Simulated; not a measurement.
# Be2Se2, PBE: a self-consistent calculation at fixed positions

Program: an electronic-structure code (development build), plane waves with its own PAW datasets. The cell is strained, with displaced atoms. It was generated, and needn't be a real material.

## Input

Lengths are in Å, energies in eV and positions fractional. Keys for the starting density, mixing and convergence are left out.

```yaml
crystal:
  lattice:
    - [-2.586393, 5.143762, 2.563745]
    - [2.51933, -0.013979, 2.52464]
    - [2.529453, 2.555463, -0.024103]
  atoms:
    - { symbol: Be, position: [0.959915, 0.999153, 0.050662] }
    - { symbol: Be, position: [0.511148, 0.525946, 0.89928] }
    - { symbol: Se, position: [0.130128, 0.375037, 0.262683] }
    - { symbol: Se, position: [0.602268, 0.864826, 0.26373] }
kpoints:
  mp_grid: { grid: [3, 6, 6], shift: [0.5, 0.0, 0.0] }
magnetization:
  spin_polarized: false
scf:
  occupations: { method: fermi_dirac }
  lower_state_search: "off"
hamiltonian:
  pseudopotentials: { kind: paw }
  xc: pbe
basis:
  ecutwfc: 420
```

## Result

- Free energy: -11125.9211 eV per cell, -2781.4803 eV per atom (its zero depends on the PAW datasets)
- Energy extrapolated to zero smearing: -11125.9211 eV per cell
- Valence electrons: 36
- k-points at the start of the run: 56
- Spin: not polarised

Electrons near each atom are the smooth valence density's integral over a sphere (radii in Å: Be 1.31, Se 1.40). The spheres may overlap, only waves up to 11 Å⁻¹ are summed, and the values aren't ionic charges.

| Atom | Electrons |
|---|---|
| Be 1 | 2.08 |
| Be 2 | 2.50 |
| Se 3 | 15.19 |
| Se 4 | 15.43 |

Long-wave Fourier components of the smooth valence density, as its integral over the cell times exp(-iG·r), in electrons:

| h k l | d, Å | Re | Im |
|---|---|---|---|
| 1 0 0 | 5.941 | -1.64 | -1.47 |
| 1 0 1 | 3.090 | -1.14 | 0.99 |
| 0 1 0 | 3.062 | -0.51 | 0.60 |
| 0 1 1 | 3.046 | 0.47 | -0.01 |
| 2 0 0 | 2.970 | 3.39 | -21.1 |
| 0 0 1 | 2.956 | -0.88 | -21.4 |
| 1 -1 0 | 2.940 | 0.54 | 21.7 |
| 1 1 1 | 2.918 | 0.90 | 21.5 |
| 2 0 1 | 2.567 | -18.6 | -0.29 |
| 1 1 0 | 2.546 | -18.6 | -1.70 |
| 1 -1 -1 | 2.541 | -18.7 | -2.07 |
| 1 0 -1 | 2.352 | 1.30 | -0.74 |
| 2 -1 0 | 2.348 | 1.83 | -1.63 |
| 2 1 1 | 2.333 | 2.62 | -2.54 |

This state isn't known to be the ground state.
